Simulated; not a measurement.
# Nb4Fe8, r2SCAN: a self-consistent calculation at fixed positions

Program: an electronic-structure code (development build), plane waves with its own PAW datasets. The cell is a slab in vacuum. It was generated, and needn't be a real material.

## Input

Lengths are in Å, energies in eV and positions fractional. Keys for the starting density, mixing and convergence are left out.

```yaml
crystal:
  lattice:
    - [4.822475, 0.0, 0.0]
    - [2.395245, -4.332021, 0.0]
    - [0.0, 0.0, 17.171624]
  atoms:
    - { symbol: Nb, position: [0.056104, 0.0768, 0.044039] }
    - { symbol: Nb, position: [0.391187, 0.39977, 0.28432] }
    - { symbol: Nb, position: [0.382569, 0.41103, 0.103011] }
    - { symbol: Nb, position: [0.697177, 0.736301, 0.34597] }
    - { symbol: Fe, position: [0.884144, 0.903244, 0.193061] }
    - { symbol: Fe, position: [0.207404, 0.228737, 0.432276] }
    - { symbol: Fe, position: [0.901939, 0.407952, 0.190424] }
    - { symbol: Fe, position: [0.210255, 0.74629, 0.437328] }
    - { symbol: Fe, position: [0.708384, 0.72389, 0.075005] }
    - { symbol: Fe, position: [0.0371, 0.067436, 0.313498] }
    - { symbol: Fe, position: [0.379463, 0.889809, 0.195344] }
    - { symbol: Fe, position: [0.688396, 0.251484, 0.430435] }
kpoints:
  mp_grid: { grid: [4, 4, 1], shift: [0.5, 0.5, 0.0] }
magnetization:
  spin_polarized: false
scf:
  occupations: { method: cold, width: 0.0548 }
  lower_state_search: "off"
hamiltonian:
  pseudopotentials: { kind: paw }
  xc: r2scan
basis:
  ecutwfc: 500
```

## Result

- Free energy: -54127.1142 eV per cell, -4510.5928 eV per atom (its zero depends on the PAW datasets)
- Energy extrapolated to zero smearing: -54127.1150 eV per cell
- Valence electrons: 180
- k-points at the start of the run: 8
- Spin: not polarised

Electrons near each atom are the smooth valence density's integral over a sphere (radii in Å: Nb 1.40, Fe 1.40). The spheres may overlap, only waves up to 11 Å⁻¹ are summed, and the values aren't ionic charges.

| Atom | Electrons |
|---|---|
| Nb 1 | 11.04 |
| Nb 2 | 11.13 |
| Nb 3 | 11.10 |
| Nb 4 | 11.09 |
| Fe 5 | 15.96 |
| Fe 6 | 15.71 |
| Fe 7 | 15.95 |
| Fe 8 | 15.62 |
| Fe 9 | 15.68 |
| Fe 10 | 15.94 |
| Fe 11 | 15.97 |
| Fe 12 | 15.73 |

Long-wave Fourier components of the smooth valence density, as the integral over the cell of the density times exp(-iG·r), in electrons:

| h k l | d, Å | Re | Im |
|---|---|---|---|
| 0 0 1 | 17.172 | -6.34 | -119 |
| 0 0 2 | 8.586 | -7.34 | 0.79 |
| 0 0 3 | 5.724 | -15.8 | -41.4 |
| 0 1 0 | 4.332 | 13.5 | -1.93 |
| 0 0 4 | 4.293 | -8.11 | 27.3 |
| 1 0 0 | 4.220 | 14.1 | -2.42 |
| 1 1 0 | 4.207 | 10.3 | -15.9 |
| 0 1 1 | 4.200 | 0.18 | 6.61 |
| 0 1 -1 | 4.200 | -2.70 | 26.9 |
| 1 0 1 | 4.098 | 1.96 | 6.04 |
| 1 0 -1 | 4.098 | -1.51 | 26.8 |
| 1 1 1 | 4.086 | -27.8 | -13.1 |
| 1 1 -1 | 4.086 | -4.46 | -3.53 |
| 0 1 2 | 3.868 | 11.9 | -1.54 |

This state isn't known to be the ground state. Spin polarisation was switched off, and a magnetic state may lie much lower.
